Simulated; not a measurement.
# Se2Ti2, HSE06: a self-consistent calculation at fixed positions

Program: an electronic-structure code (development build), plane waves with its own PAW datasets. The cell matches entry 1538059 of the Crystallography Open Database, at 1.013 times its volume per atom.

## Input

Lengths are in Å, energies in eV and positions fractional. Keys for the starting density, mixing and convergence are left out.

```yaml
crystal:
  lattice:
    - [3.58991383, 0.0, 0.0]
    - [-1.79495691, 3.10895575, 0.0]
    - [0.0, 0.0, 6.02000934]
  atoms:
    - { symbol: Se, position: [0.0, 0.0, 0.0] }
    - { symbol: Se, position: [0.0, 0.0, 0.5] }
    - { symbol: Ti, position: [0.3333, 0.6667, 0.25] }
    - { symbol: Ti, position: [0.6666, 0.3333, 0.75] }
kpoints:
  mp_grid: { grid: [4, 4, 2], shift: [0, 0, 0] }
magnetization:
  spin_polarized: false
scf:
  occupations: { method: gaussian, width: 0.0518 }
hamiltonian:
  pseudopotentials: { kind: paw }
  xc: hse06
basis:
  ecutwfc: 420
```

## Result

The hybrid ran on the mesh above. Its free energy and density were then corrected to a 6×6×3 mesh, by adding the change that a PBE run showed between the two meshes.

- Free energy: -15942.1250 eV per cell, -3985.5312 eV per atom (its zero depends on the PAW datasets)
- Valence electrons: 56
- k-points at the start of the run: 14
- Spin: not polarised

Electrons near each atom are the smooth valence density's integral over a sphere (radii in Å: Se 1.40, Ti 1.40). The spheres may overlap, only waves up to 11 Å⁻¹ are summed, and the values aren't ionic charges.

| Atom | Electrons |
|---|---|
| Se 1 | 15.46 |
| Se 2 | 15.46 |
| Ti 3 | 11.05 |
| Ti 4 | 11.05 |

Long-wave Fourier components of the smooth valence density, as its integral over the cell times exp(-iG·r), in electrons:

| h k l | d, Å | Re | Im |
|---|---|---|---|
| 1 0 0 | 3.109 | 14.8 | 0.00 |
| 1 -1 0 | 3.109 | 14.8 | 0.00 |
| 0 1 0 | 3.109 | 14.8 | 0.00 |
| 0 0 2 | 3.010 | 7.19 | 0.00 |
| 1 0 1 | 2.762 | -11.7 | 0.00 |
| 1 0 -1 | 2.762 | 11.7 | 0.00 |
| 1 -1 1 | 2.762 | 11.7 | 0.00 |
| 1 -1 -1 | 2.762 | -11.7 | 0.00 |
| 0 1 1 | 2.762 | 11.7 | 0.00 |
| 0 1 -1 | 2.762 | -11.7 | 0.00 |
| 1 0 2 | 2.163 | 22.1 | 0.00 |
| 1 0 -2 | 2.163 | 22.1 | 0.00 |
| 1 -1 2 | 2.163 | 22.1 | 0.00 |
| 1 -1 -2 | 2.163 | 22.1 | 0.00 |

This state isn't known to be the ground state.
